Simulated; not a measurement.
# B8Os6Sc2, PBEsol: a self-consistent calculation at fixed positions

Program: an electronic-structure code (development build), plane waves with its own PAW datasets. The cell is strained, with displaced atoms. It was generated, and needn't be a real material.

## Input

Lengths are in Å, energies in eV and positions fractional. Keys for the starting density, mixing and convergence are left out.

```yaml
crystal:
  lattice:
    - [2.962846, -0.01511, -0.021953]
    - [1.511633, -5.909303, -0.017628]
    - [0.073062, -0.011072, -9.983104]
  atoms:
    - { symbol: B, position: [0.643739, 0.709602, 0.749888] }
    - { symbol: B, position: [0.350138, 0.292369, 0.244319] }
    - { symbol: Os, position: [0.192884, 0.596, 0.39124] }
    - { symbol: Os, position: [0.789905, 0.400577, 0.890783] }
    - { symbol: Os, position: [0.794982, 0.405052, 0.612135] }
    - { symbol: Os, position: [0.195513, 0.595017, 0.109453] }
    - { symbol: B, position: [0.356028, 0.264543, 0.750549] }
    - { symbol: B, position: [0.633144, 0.733332, 0.249507] }
    - { symbol: Sc, position: [0.49611, 0.006574, 0.001306] }
    - { symbol: Sc, position: [0.497343, 0.999454, 0.498003] }
    - { symbol: B, position: [0.157949, 0.696224, 0.890552] }
    - { symbol: B, position: [0.831539, 0.310361, 0.390935] }
    - { symbol: B, position: [0.843565, 0.307595, 0.105595] }
    - { symbol: B, position: [0.146662, 0.693153, 0.608161] }
    - { symbol: Os, position: [0.010275, 0.982387, 0.752302] }
    - { symbol: Os, position: [0.978133, 0.022369, 0.250274] }
kpoints:
  mp_grid: { grid: [6, 3, 2], shift: [0.5, 0.5, 0.5] }
magnetization:
  spin_polarized: false
scf:
  occupations: { method: gaussian, width: 0.0568 }
  lower_state_search: "off"
hamiltonian:
  pseudopotentials: { kind: paw }
  xc: pbesol
basis:
  ecutwfc: 420
```

## Result

- Free energy: -72957.7336 eV per cell, -4559.8584 eV per atom (its zero depends on the PAW datasets)
- Energy extrapolated to zero smearing: -72957.7278 eV per cell
- Valence electrons: 142
- k-points at the start of the run: 18
- Spin: not polarised

Electrons near each atom are the smooth valence density's integral over a sphere (radii in Å: B 1.15, Os 1.40, Sc 1.40). The spheres may overlap, only waves up to 11 Å⁻¹ are summed, and the values aren't ionic charges.

| Atom | Electrons |
|---|---|
| B 1 | 3.17 |
| B 2 | 3.19 |
| Os 3 | 15.24 |
| Os 4 | 15.26 |
| Os 5 | 15.25 |
| Os 6 | 15.25 |
| B 7 | 3.33 |
| B 8 | 3.27 |
| Sc 9 | 9.80 |
| Sc 10 | 9.76 |
| B 11 | 3.07 |
| B 12 | 3.06 |
| B 13 | 3.14 |
| B 14 | 3.08 |
| Os 15 | 15.39 |
| Os 16 | 15.37 |

Long-wave Fourier components of the smooth valence density, as its integral over the cell times exp(-iG·r), in electrons:

| h k l | d, Å | Re | Im |
|---|---|---|---|
| 0 0 1 | 9.982 | 0.47 | 0.06 |
| 0 1 0 | 5.902 | -4.34 | -0.96 |
| 0 1 1 | 5.085 | 10.5 | -0.97 |
| 0 1 -1 | 5.075 | -10.1 | -0.79 |
| 0 0 2 | 4.991 | -5.62 | 0.26 |
| 0 1 2 | 3.815 | -13.0 | 0.94 |
| 0 1 -2 | 3.807 | -13.0 | -0.57 |
| 0 0 3 | 3.327 | -0.15 | -0.77 |
| 0 2 0 | 2.951 | 33.4 | -0.79 |
| 0 1 3 | 2.901 | 14.6 | -0.54 |
| 0 1 -3 | 2.896 | -15.9 | -0.40 |
| 1 1 0 | 2.880 | 15.2 | 0.82 |
| 1 0 0 | 2.866 | 15.3 | 0.83 |
| 0 2 1 | 2.831 | -22.1 | -0.44 |

This state isn't known to be the ground state.
